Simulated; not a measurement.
# F6TmYRb2, r2SCAN: a self-consistent calculation at fixed positions

Program: an electronic-structure code (development build), plane waves with its own PAW datasets. The cell is a known structure type with other elements put in, at an estimated volume. It was generated, and needn't be a real material.

## Input

Lengths are in Å, energies in eV and positions fractional. Keys for the starting density, mixing and convergence are left out.

```yaml
crystal:
  lattice:
    - [0.0, 4.479109, 4.479109]
    - [4.479109, 0.0, 4.479109]
    - [4.479109, 4.479109, 0.0]
  atoms:
    - { symbol: F, position: [0.756, 0.244, 0.244] }
    - { symbol: F, position: [0.244, 0.756, 0.244] }
    - { symbol: F, position: [0.244, 0.756, 0.756] }
    - { symbol: F, position: [0.756, 0.244, 0.756] }
    - { symbol: F, position: [0.244, 0.244, 0.756] }
    - { symbol: F, position: [0.756, 0.756, 0.244] }
    - { symbol: Tm, position: [0.5, 0.5, 0.5] }
    - { symbol: "Y", position: [0.0, 0.0, 0.0] }
    - { symbol: Rb, position: [0.25, 0.25, 0.25] }
    - { symbol: Rb, position: [0.75, 0.75, 0.75] }
kpoints:
  mp_grid: { grid: [4, 4, 4], shift: [0.0, 0.0, 0.0] }
magnetization:
  spin_polarized: false
scf:
  occupations: { method: gaussian, width: 0.0191 }
  lower_state_search: standard
hamiltonian:
  pseudopotentials: { kind: paw }
  xc: r2scan
basis:
  ecutwfc: 500
```

## Result

- Free energy: -28212.8572 eV per cell, -2821.2857 eV per atom (its zero depends on the PAW datasets)
- Energy extrapolated to zero smearing: -28212.8504 eV per cell
- Valence electrons: 94
- k-points at the start of the run: 36 (the crystal's symmetry wasn't imposed)
- Spin: not polarised

Electrons near each atom are the smooth valence density's integral over a sphere (radii in Å: F 0.96, Tm 1.40, Y 1.40, Rb 1.40). The spheres may overlap, only waves up to 11 Å⁻¹ are summed, and the values aren't ionic charges.

| Atom | Electrons |
|---|---|
| F 1 | 6.76 |
| F 2 | 6.76 |
| F 3 | 6.76 |
| F 4 | 6.76 |
| F 5 | 6.76 |
| F 6 | 6.76 |
| Tm 7 | 21.09 |
| Y 8 | 9.05 |
| Rb 9 | 7.44 |
| Rb 10 | 7.44 |

Long-wave Fourier components of the smooth valence density, as its integral over the cell times exp(-iG·r), in electrons:

| h k l | d, Å | Re | Im |
|---|---|---|---|
| 0 0 1 | 5.172 | -10.2 | 0.00 |
| 0 1 0 | 5.172 | -10.2 | 0.00 |
| 1 0 0 | 5.172 | -10.2 | 0.00 |
| 1 1 1 | 5.172 | -10.2 | 0.00 |
| 0 1 1 | 4.479 | 27.0 | 0.00 |
| 1 0 1 | 4.479 | 27.0 | 0.00 |
| 1 1 0 | 4.479 | 27.0 | 0.00 |
| 0 1 -1 | 3.167 | 19.6 | 0.00 |
| 1 0 -1 | 3.167 | 19.6 | 0.00 |
| 1 1 2 | 3.167 | 19.6 | 0.00 |
| 1 2 1 | 3.167 | 19.6 | 0.00 |
| 1 -1 0 | 3.167 | 19.6 | 0.00 |
| 2 1 1 | 3.167 | 19.6 | 0.00 |
| 0 1 2 | 2.701 | -10.8 | 0.00 |

This state isn't known to be the ground state.
